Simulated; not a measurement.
# O8S4, PBE: a self-consistent calculation at fixed positions

Program: an electronic-structure code (development build), plane waves with its own PAW datasets. The cell is a known structure type with other elements put in, at an estimated volume. It was generated, and needn't be a real material.

## Input

Lengths are in Å, energies in eV and positions fractional. Keys for the starting density, mixing and convergence are left out.

```yaml
crystal:
  lattice:
    - [4.857218, 0.0, 0.0]
    - [0.0, 4.280925, 0.0]
    - [0.0, 0.0, 7.211707]
  atoms:
    - { symbol: O, position: [0.247, 0.152, 0.841] }
    - { symbol: O, position: [0.753, 0.848, 0.341] }
    - { symbol: O, position: [0.753, 0.152, 0.841] }
    - { symbol: O, position: [0.247, 0.848, 0.341] }
    - { symbol: O, position: [0.5, 0.62, 0.961] }
    - { symbol: O, position: [0.5, 0.38, 0.461] }
    - { symbol: O, position: [0.0, 0.746, 0.672] }
    - { symbol: O, position: [0.0, 0.254, 0.172] }
    - { symbol: S, position: [0.5, 0.2516, 0.0] }
    - { symbol: S, position: [0.5, 0.7484, 0.5] }
    - { symbol: S, position: [0.0, 0.1219, 0.3748] }
    - { symbol: S, position: [0.0, 0.8781, 0.8748] }
kpoints:
  mp_grid: { grid: [4, 4, 3], shift: [0.0, 0.0, 0.0] }
magnetization:
  spin_polarized: false
scf:
  occupations: { method: gaussian, width: 0.2682 }
  lower_state_search: "off"
hamiltonian:
  pseudopotentials: { kind: paw }
  xc: pbe
basis:
  ecutwfc: 420
```

## Result

- Free energy: -8136.2611 eV per cell, -678.0218 eV per atom (its zero depends on the PAW datasets)
- Energy extrapolated to zero smearing: -8136.2611 eV per cell
- Valence electrons: 72
- k-points at the start of the run: 18
- Spin: not polarised

Electrons near each atom are the smooth valence density's integral over a sphere (radii in Å: O 0.95, S 1.32). The spheres may overlap, only waves up to 11 Å⁻¹ are summed, and the values aren't ionic charges.

| Atom | Electrons |
|---|---|
| O 1 | 5.78 |
| O 2 | 5.78 |
| O 3 | 5.78 |
| O 4 | 5.78 |
| O 5 | 5.69 |
| O 6 | 5.69 |
| O 7 | 5.74 |
| O 8 | 5.74 |
| S 9 | 6.39 |
| S 10 | 6.39 |
| S 11 | 6.72 |
| S 12 | 6.72 |

Long-wave Fourier components of the smooth valence density, as the integral over the cell of the density times exp(-iG·r), in electrons:

| h k l | d, Å | Re | Im |
|---|---|---|---|
| 1 0 0 | 4.857 | 0.43 | 0.00 |
| 0 1 0 | 4.281 | 9.05 | 0.00 |
| 0 1 1 | 3.681 | -0.01 | -9.65 |
| 0 1 -1 | 3.681 | 0.01 | -9.65 |
| 0 0 2 | 3.606 | 1.10 | 19.7 |
| 1 1 0 | 3.212 | 10.2 | 0.00 |
| 1 -1 0 | 3.212 | 10.2 | 0.00 |
| 1 1 1 | 2.934 | -8.08 | -3.31 |
| 1 1 -1 | 2.934 | 8.08 | -3.31 |
| 1 -1 1 | 2.934 | 8.08 | 3.31 |
| 1 -1 -1 | 2.934 | -8.08 | 3.31 |
| 1 0 2 | 2.895 | -16.7 | -6.38 |
| 1 0 -2 | 2.895 | -16.7 | 6.38 |
| 0 1 2 | 2.758 | -9.16 | 8.64 |

This state isn't known to be the ground state.
